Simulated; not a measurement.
# La2Pd4, PBE: a self-consistent calculation at fixed positions

Program: an electronic-structure code (development build), plane waves with its own PAW datasets. The cell is a known structure type with other elements put in, then strained and with its atoms displaced. It was generated, and needn't be a real material.

## Input

Lengths are in Å, energies in eV and positions fractional. Keys for the starting density, mixing and convergence are left out.

```yaml
crystal:
  lattice:
    - [0.000717, 3.798355, 3.81634]
    - [3.889039, -0.009343, 3.8264]
    - [3.855303, 3.774678, 0.024393]
  atoms:
    - { symbol: La, position: [0.005112, 0.002961, 0.994887] }
    - { symbol: La, position: [0.247259, 0.260288, 0.239739] }
    - { symbol: Pd, position: [0.633811, 0.615588, 0.624019] }
    - { symbol: Pd, position: [0.13049, 0.616628, 0.627725] }
    - { symbol: Pd, position: [0.626807, 0.612704, 0.118702] }
    - { symbol: Pd, position: [0.634556, 0.121472, 0.609046] }
kpoints:
  mp_grid: { grid: [4, 4, 4], shift: [0.0, 0.0, 0.0] }
magnetization:
  spin_polarized: true
  magnetic_field: -357.47
scf:
  occupations: { method: tetrahedron }
hamiltonian:
  pseudopotentials: { kind: paw }
  xc: pbe
basis:
  ecutwfc: 420
```

## Result

- Free energy: -40395.9079 eV per cell, -6732.6513 eV per atom (its zero depends on the PAW datasets)
- Valence electrons: 94
- k-points at the start of the run: 36
- Spin: collinear, with every site's spin moment under 0.01 μB

Electrons near each atom are the smooth valence density's integral over a sphere (radii in Å: La 1.40, Pd 1.40). The spheres may overlap, only waves up to 11 Å⁻¹ are summed, and the values aren't ionic charges.

| Atom | Electrons |
|---|---|
| La 1 | 8.35 |
| La 2 | 8.35 |
| Pd 3 | 17.47 |
| Pd 4 | 17.47 |
| Pd 5 | 17.48 |
| Pd 6 | 17.46 |

Long-wave Fourier components of the smooth valence density, as its integral over the cell times exp(-iG·r), in electrons:

| h k l | d, Å | Re | Im |
|---|---|---|---|
| 0 1 0 | 4.435 | -16.2 | 12.2 |
| 1 1 1 | 4.421 | -12.5 | -15.8 |
| 1 0 0 | 4.420 | -13.0 | 14.8 |
| 0 0 1 | 4.384 | -14.1 | 13.7 |
| 0 1 1 | 3.872 | -1.91 | -0.08 |
| 1 1 0 | 3.809 | 1.23 | 0.00 |
| 1 0 1 | 3.791 | 0.22 | -0.46 |
| 1 2 1 | 2.728 | 6.45 | 0.58 |
| 1 -1 0 | 2.720 | 6.52 | -0.12 |
| 1 0 -1 | 2.703 | 6.33 | -1.99 |
| 1 1 2 | 2.697 | 6.40 | 0.14 |
| 2 1 1 | 2.692 | 6.40 | 1.81 |
| 0 1 -1 | 2.682 | 6.34 | 1.14 |
| 0 2 1 | 2.337 | 14.3 | 16.3 |

This state isn't known to be the ground state.
